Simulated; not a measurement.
# Ti2In2Au4, r2SCAN: a self-consistent calculation at fixed positions

Program: an electronic-structure code (development build), plane waves with its own PAW datasets. The cell is strained, with displaced atoms. It was generated, and needn't be a real material.

## Input

Lengths are in Å, energies in eV and positions fractional. Keys for the starting density, mixing and convergence are left out.

```yaml
crystal:
  lattice:
    - [-3.181836, 0.018421, 3.211493]
    - [3.357165, 0.107299, 3.386823]
    - [0.088877, 6.573096, 0.12572]
  atoms:
    - { symbol: Ti, position: [0.015874, 0.986438, 0.498838] }
    - { symbol: Ti, position: [0.497868, 0.494726, 0.995004] }
    - { symbol: In, position: [0.987018, 0.99776, 0.987589] }
    - { symbol: In, position: [0.518694, 0.480295, 0.496092] }
    - { symbol: Au, position: [0.004738, 0.503622, 0.266147] }
    - { symbol: Au, position: [0.503507, 0.998424, 0.721268] }
    - { symbol: Au, position: [0.031589, 0.519774, 0.754941] }
    - { symbol: Au, position: [0.486568, 0.008825, 0.25962] }
kpoints:
  mp_grid: { grid: [4, 4, 3], shift: [0.0, 0.0, 0.5] }
magnetization:
  spin_polarized: false
scf:
  occupations: { method: fermi_dirac }
  lower_state_search: "off"
hamiltonian:
  pseudopotentials: { kind: paw }
  xc: r2scan
basis:
  ecutwfc: 500
```

## Result

- Free energy: -68888.8025 eV per cell, -8611.1003 eV per atom (its zero depends on the PAW datasets)
- Energy extrapolated to zero smearing: -68888.7472 eV per cell
- Valence electrons: 126
- k-points at the start of the run: 26
- Spin: not polarised

Electrons near each atom are the smooth valence density's integral over a sphere (radii in Å: Ti 1.40, In 1.40, Au 1.40). The spheres may overlap, only waves up to 11 Å⁻¹ are summed, and the values aren't ionic charges.

| Atom | Electrons |
|---|---|
| Ti 1 | 10.83 |
| Ti 2 | 10.68 |
| In 3 | 11.54 |
| In 4 | 11.67 |
| Au 5 | 18.02 |
| Au 6 | 18.06 |
| Au 7 | 18.04 |
| Au 8 | 18.02 |

Long-wave Fourier components of the smooth valence density, as its integral over the cell times exp(-iG·r), in electrons:

| h k l | d, Å | Re | Im |
|---|---|---|---|
| 0 0 1 | 6.568 | -5.32 | 0.69 |
| 0 1 0 | 4.765 | 0.15 | 0.95 |
| 1 0 0 | 4.521 | -0.24 | -3.48 |
| 0 1 1 | 3.943 | -3.80 | 0.73 |
| 0 1 -1 | 3.776 | 0.94 | -0.19 |
| 1 0 1 | 3.737 | 4.08 | 0.91 |
| 1 0 -1 | 3.710 | 2.44 | -0.15 |
| 1 1 0 | 3.294 | -18.2 | 5.59 |
| 0 0 2 | 3.284 | -17.8 | 2.67 |
| 1 -1 0 | 3.265 | -19.0 | -3.33 |
| 1 1 1 | 2.989 | -0.11 | 2.45 |
| 1 -1 -1 | 2.954 | 6.73 | 2.92 |
| 1 1 -1 | 2.902 | 7.04 | -0.11 |
| 1 -1 1 | 2.894 | 0.99 | 4.08 |

This state isn't known to be the ground state.
